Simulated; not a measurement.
# La2Se4V2O2, a composed functional: a self-consistent calculation at fixed positions

Program: an electronic-structure code (development build), plane waves with its own PAW datasets. The cell matches entry 7042686 of the Crystallography Open Database, at 1.050 times its volume per atom.

## Input

Lengths are in Å, energies in eV and positions fractional. Keys for the starting density, mixing and convergence are left out.

```yaml
crystal:
  lattice:
    - [5.95170977, 1.97462057, 0.0]
    - [5.95170977, -1.97462057, 0.0]
    - [0.02869163, 0.0, -8.57420428]
  atoms:
    - { symbol: La, position: [0.23032, 0.23032, 0.80207] }
    - { symbol: La, position: [0.76968, 0.76968, 0.19793] }
    - { symbol: Se, position: [0.95307, 0.95307, 0.80056] }
    - { symbol: Se, position: [0.04693, 0.04693, 0.19944] }
    - { symbol: Se, position: [0.64068, 0.64068, 0.53517] }
    - { symbol: Se, position: [0.35932, 0.35932, 0.46483] }
    - { symbol: V, position: [0.5, 0.5, 0.0] }
    - { symbol: V, position: [0.0, 0.0, 0.5] }
    - { symbol: O, position: [0.6629, 0.6629, 0.9418] }
    - { symbol: O, position: [0.3371, 0.3371, 0.0582] }
kpoints:
  mp_grid: { grid: [5, 5, 2], shift: [0.5, 0.5, 0.5] }
magnetization:
  spin_polarized: false
scf:
  occupations: { method: fermi_dirac }
  lower_state_search: "off"
hamiltonian:
  pseudopotentials: { kind: paw }
  xc: { exchange: { rpbe: 0.26, rpw86: 0.74 }, correlation: vwn5 }
basis:
  ecutwfc: 420
```

## Result

- Free energy: -41939.0247 eV per cell, -4193.9025 eV per atom (its zero depends on the PAW datasets)
- Energy extrapolated to zero smearing: -41938.7802 eV per cell
- Valence electrons: 124
- k-points at the start of the run: 15
- Spin: not polarised

Electrons near each atom are the smooth valence density's integral over a sphere (radii in Å: La 1.40, Se 1.40, V 1.40, O 0.95). The spheres may overlap, only waves up to 11 Å⁻¹ are summed, and the values aren't ionic charges.

| Atom | Electrons |
|---|---|
| La 1 | 8.17 |
| La 2 | 8.17 |
| Se 3 | 15.18 |
| Se 4 | 15.18 |
| Se 5 | 15.16 |
| Se 6 | 15.16 |
| V 7 | 12.22 |
| V 8 | 12.01 |
| O 9 | 5.73 |
| O 10 | 5.73 |

Long-wave Fourier components of the smooth valence density, as its integral over the cell times exp(-iG·r), in electrons:

| h k l | d, Å | Re | Im |
|---|---|---|---|
| 0 0 1 | 8.574 | -3.25 | 0.00 |
| 1 1 0 | 5.952 | 20.1 | 0.00 |
| 1 1 1 | 4.897 | 1.43 | 0.00 |
| 1 1 -1 | 4.882 | 5.01 | 0.00 |
| 0 0 2 | 4.287 | 20.7 | 0.00 |
| 0 1 0 | 3.748 | 4.06 | 0.00 |
| 1 0 0 | 3.748 | 4.06 | 0.00 |
| 1 1 2 | 3.484 | -8.34 | 0.00 |
| 1 1 -2 | 3.473 | 13.0 | 0.00 |
| 0 1 1 | 3.436 | -5.04 | 0.00 |
| 1 0 1 | 3.436 | -5.04 | 0.00 |
| 0 1 -1 | 3.433 | 3.64 | 0.00 |
| 1 0 -1 | 3.433 | 3.64 | 0.00 |
| 2 2 0 | 2.976 | 6.53 | 0.00 |

This state isn't known to be the ground state.
